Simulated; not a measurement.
# YHg, PBE: a self-consistent calculation at fixed positions

Program: an electronic-structure code (development build), plane waves with its own PAW datasets. The cell is a known structure type with other elements put in, then strained and with its atoms displaced. It was generated, and needn't be a real material.

## Input

Lengths are in Å, energies in eV and positions fractional. Keys for the starting density, mixing and convergence are left out.

```yaml
crystal:
  lattice:
    - [3.630506, -0.130381, -0.00335]
    - [-0.130381, 3.751528, -0.032779]
    - [-0.00335, -0.032779, 3.888241]
  atoms:
    - { symbol: "Y", position: [0.515107, 0.513719, 0.523046] }
    - { symbol: Hg, position: [0.976236, 0.951107, 0.075643] }
kpoints:
  mp_grid: { grid: [5, 5, 5], shift: [0.0, 0.0, 0.5] }
magnetization:
  spin_polarized: false
scf:
  occupations: { method: fermi_dirac }
  lower_state_search: "off"
hamiltonian:
  pseudopotentials: { kind: paw }
  xc: pbe
basis:
  ecutwfc: 420
```

## Result

- Free energy: -17663.0393 eV per cell, -8831.5196 eV per atom (its zero depends on the PAW datasets)
- Energy extrapolated to zero smearing: -17663.0058 eV per cell
- Valence electrons: 31
- k-points at the start of the run: 63
- Spin: not polarised

Electrons near each atom are the smooth valence density's integral over a sphere (radii in Å: Y 1.40, Hg 1.40). The spheres may overlap, only waves up to 11 Å⁻¹ are summed, and the values aren't ionic charges.

| Atom | Electrons |
|---|---|
| Y 1 | 8.81 |
| Hg 2 | 18.68 |

Long-wave Fourier components of the smooth valence density, as its integral over the cell times exp(-iG·r), in electrons:

| h k l | d, Å | Re | Im |
|---|---|---|---|
| 0 0 1 | 3.888 | 6.64 | -5.90 |
| 0 1 0 | 3.744 | 7.49 | 5.02 |
| 1 0 0 | 3.624 | 7.93 | 2.76 |
| 0 1 -1 | 2.720 | 12.7 | 8.31 |
| 1 -1 0 | 2.701 | 15.7 | -1.82 |
| 0 1 1 | 2.674 | 15.4 | -2.89 |
| 1 0 -1 | 2.654 | 13.5 | 6.73 |
| 1 0 1 | 2.647 | 14.8 | -4.59 |
| 1 1 0 | 2.517 | 13.5 | 3.89 |
| 1 -1 1 | 2.229 | 3.75 | -4.78 |
| 1 -1 -1 | 2.207 | 4.98 | 2.30 |
| 1 1 -1 | 2.126 | 1.74 | 6.86 |
| 1 1 1 | 2.100 | 5.24 | 0.88 |
| 0 0 2 | 1.944 | 6.86 | -6.76 |

This state isn't known to be the ground state.
